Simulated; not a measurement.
# Li2TeDySn3, a composed functional: a self-consistent calculation at fixed positions

Program: an electronic-structure code (development build), plane waves with its own PAW datasets. The cell is a stack of two films. It was generated, and needn't be a real material.

## Input

Lengths are in Å, energies in eV and positions fractional. Keys for the starting density, mixing and convergence are left out.

```yaml
crystal:
  lattice:
    - [4.700975, 0.03134, 0.02109]
    - [0.03134, 4.749784, 0.0243]
    - [0.041218, 0.047492, 9.366686]
  atoms:
    - { symbol: Li, position: [0.201926, 0.230683, 0.108011] }
    - { symbol: Li, position: [0.789058, 0.857013, 0.086642] }
    - { symbol: Te, position: [0.756129, 0.348625, 0.254686] }
    - { symbol: Dy, position: [0.419131, 0.167551, 0.538366] }
    - { symbol: Sn, position: [0.375418, 0.680957, 0.818149] }
    - { symbol: Sn, position: [0.861038, 0.151337, 0.804361] }
    - { symbol: Sn, position: [0.903716, 0.632732, 0.564219] }
kpoints:
  mp_grid: { grid: [4, 4, 2], shift: [0.5, 0.0, 0.5] }
magnetization:
  spin_polarized: false
scf:
  occupations: { method: fermi_dirac }
  lower_state_search: "off"
hamiltonian:
  pseudopotentials: { kind: paw }
  xc:
    exchange: { pbe: { weight: 1.0, kappa: 0.762, mu: 0.1589 } }
    correlation: pbesol
basis:
  ecutwfc: 420
```

## Result

- Free energy: -35826.1285 eV per cell, -5118.0184 eV per atom (its zero depends on the PAW datasets)
- Energy extrapolated to zero smearing: -35825.7066 eV per cell
- Valence electrons: 84
- k-points at the start of the run: 16
- Spin: not polarised

Electrons near each atom are the smooth valence density's integral over a sphere (radii in Å: Li 1.40, Te 1.40, Dy 1.40, Sn 1.40). The spheres may overlap, only waves up to 11 Å⁻¹ are summed, and the values aren't ionic charges.

| Atom | Electrons |
|---|---|
| Li 1 | 2.55 |
| Li 2 | 2.51 |
| Te 3 | 14.17 |
| Dy 4 | 17.84 |
| Sn 5 | 12.12 |
| Sn 6 | 12.17 |
| Sn 7 | 12.20 |

Long-wave Fourier components of the smooth valence density, as its integral over the cell times exp(-iG·r), in electrons:

| h k l | d, Å | Re | Im |
|---|---|---|---|
| 0 0 1 | 9.366 | -16.4 | 15.7 |
| 0 1 0 | 4.749 | -3.36 | -15.7 |
| 1 0 0 | 4.700 | -4.05 | 11.9 |
| 0 0 2 | 4.683 | -4.95 | -3.73 |
| 0 1 1 | 4.253 | -9.91 | 14.0 |
| 0 1 -1 | 4.219 | 11.4 | 0.02 |
| 1 0 1 | 4.216 | 15.8 | -0.13 |
| 1 0 -1 | 4.186 | -5.15 | 2.77 |
| 1 1 0 | 3.363 | 2.30 | -0.21 |
| 0 1 2 | 3.352 | 4.47 | 3.15 |
| 1 0 2 | 3.332 | -5.48 | -15.1 |
| 1 -1 0 | 3.319 | -11.5 | -9.75 |
| 0 1 -2 | 3.318 | 9.12 | 3.04 |
| 1 0 -2 | 3.303 | -6.07 | -11.4 |

This state isn't known to be the ground state.
